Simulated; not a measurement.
# Gd2PtSi4Al6, PBE: a self-consistent calculation at fixed positions

Program: an electronic-structure code (development build), plane waves with its own PAW datasets. The cell matches entry 4312595 of the Crystallography Open Database, at 0.997 times its volume per atom.

## Input

Lengths are in Å, energies in eV and positions fractional. Keys for the starting density, mixing and convergence are left out.

```yaml
crystal:
  lattice:
    - [4.157667, 0.0, 0.0]
    - [-2.078833, 3.600648, 0.0]
    - [-2.078833, 1.200213, 16.99706]
  atoms:
    - { symbol: Gd, position: [0.4336, 0.5664, 0.3009] }
    - { symbol: Gd, position: [0.5664, 0.4336, 0.6991] }
    - { symbol: Pt, position: [0.0, 0.0, 0.0] }
    - { symbol: Si, position: [0.13524, 0.86476, 0.40572] }
    - { symbol: Si, position: [0.86476, 0.13524, 0.59428] }
    - { symbol: Si, position: [0.7335, 0.2665, 0.2004] }
    - { symbol: Si, position: [0.2665, 0.7335, 0.7996] }
    - { symbol: Al, position: [0.8149, 0.1851, 0.4446] }
    - { symbol: Al, position: [0.1851, 0.8149, 0.5554] }
    - { symbol: Al, position: [0.68168, 0.31832, 0.04494] }
    - { symbol: Al, position: [0.31832, 0.68168, 0.95506] }
    - { symbol: Al, position: [0.04966, 0.95034, 0.14898] }
    - { symbol: Al, position: [0.95034, 0.04966, 0.85102] }
kpoints:
  mp_grid: { grid: [5, 5, 1], shift: [0.0, 0.0, 0.0] }
magnetization:
  spin_polarized: false
scf:
  occupations: { method: fermi_dirac }
  lower_state_search: "off"
hamiltonian:
  pseudopotentials: { kind: paw }
  xc: pbe
basis:
  ecutwfc: 420
```

## Result

- Free energy: -36948.5721 eV per cell, -2842.1979 eV per atom (its zero depends on the PAW datasets)
- Energy extrapolated to zero smearing: -36947.6803 eV per cell
- Valence electrons: 88
- k-points at the start of the run: 9
- Spin: not polarised

Electrons near each atom are the smooth valence density's integral over a sphere (radii in Å: Gd 1.40, Pt 1.40, Si 1.40, Al 1.40). The spheres may overlap, only waves up to 11 Å⁻¹ are summed, and the values aren't ionic charges.

| Atom | Electrons |
|---|---|
| Gd 1 | 15.88 |
| Gd 2 | 15.88 |
| Pt 3 | 17.41 |
| Si 4 | 3.53 |
| Si 5 | 3.53 |
| Si 6 | 3.46 |
| Si 7 | 3.46 |
| Al 8 | 2.20 |
| Al 9 | 2.20 |
| Al 10 | 2.36 |
| Al 11 | 2.36 |
| Al 12 | 2.18 |
| Al 13 | 2.18 |

Long-wave Fourier components of the smooth valence density, as its integral over the cell times exp(-iG·r), in electrons:

| h k l | d, Å | Re | Im |
|---|---|---|---|
| 0 0 1 | 16.997 | 6.09 | 0.00 |
| 0 0 2 | 8.498 | -6.28 | 0.00 |
| 0 0 3 | 5.666 | 33.8 | 0.00 |
| 0 0 4 | 4.249 | 19.3 | 0.00 |
| 0 1 0 | 3.592 | -5.84 | 0.00 |
| 1 0 0 | 3.592 | -5.84 | 0.00 |
| 1 -1 -1 | 3.592 | -5.85 | 0.00 |
| 0 1 1 | 3.565 | 23.9 | 0.00 |
| 1 0 -1 | 3.565 | 23.9 | 0.00 |
| 1 -1 0 | 3.565 | 23.9 | 0.00 |
| 0 1 -1 | 3.465 | 10.0 | 0.00 |
| 1 0 1 | 3.465 | 10.0 | 0.00 |
| 1 -1 -2 | 3.465 | 10.0 | 0.00 |
| 0 0 5 | 3.399 | -4.63 | 0.00 |

This state isn't known to be the ground state.
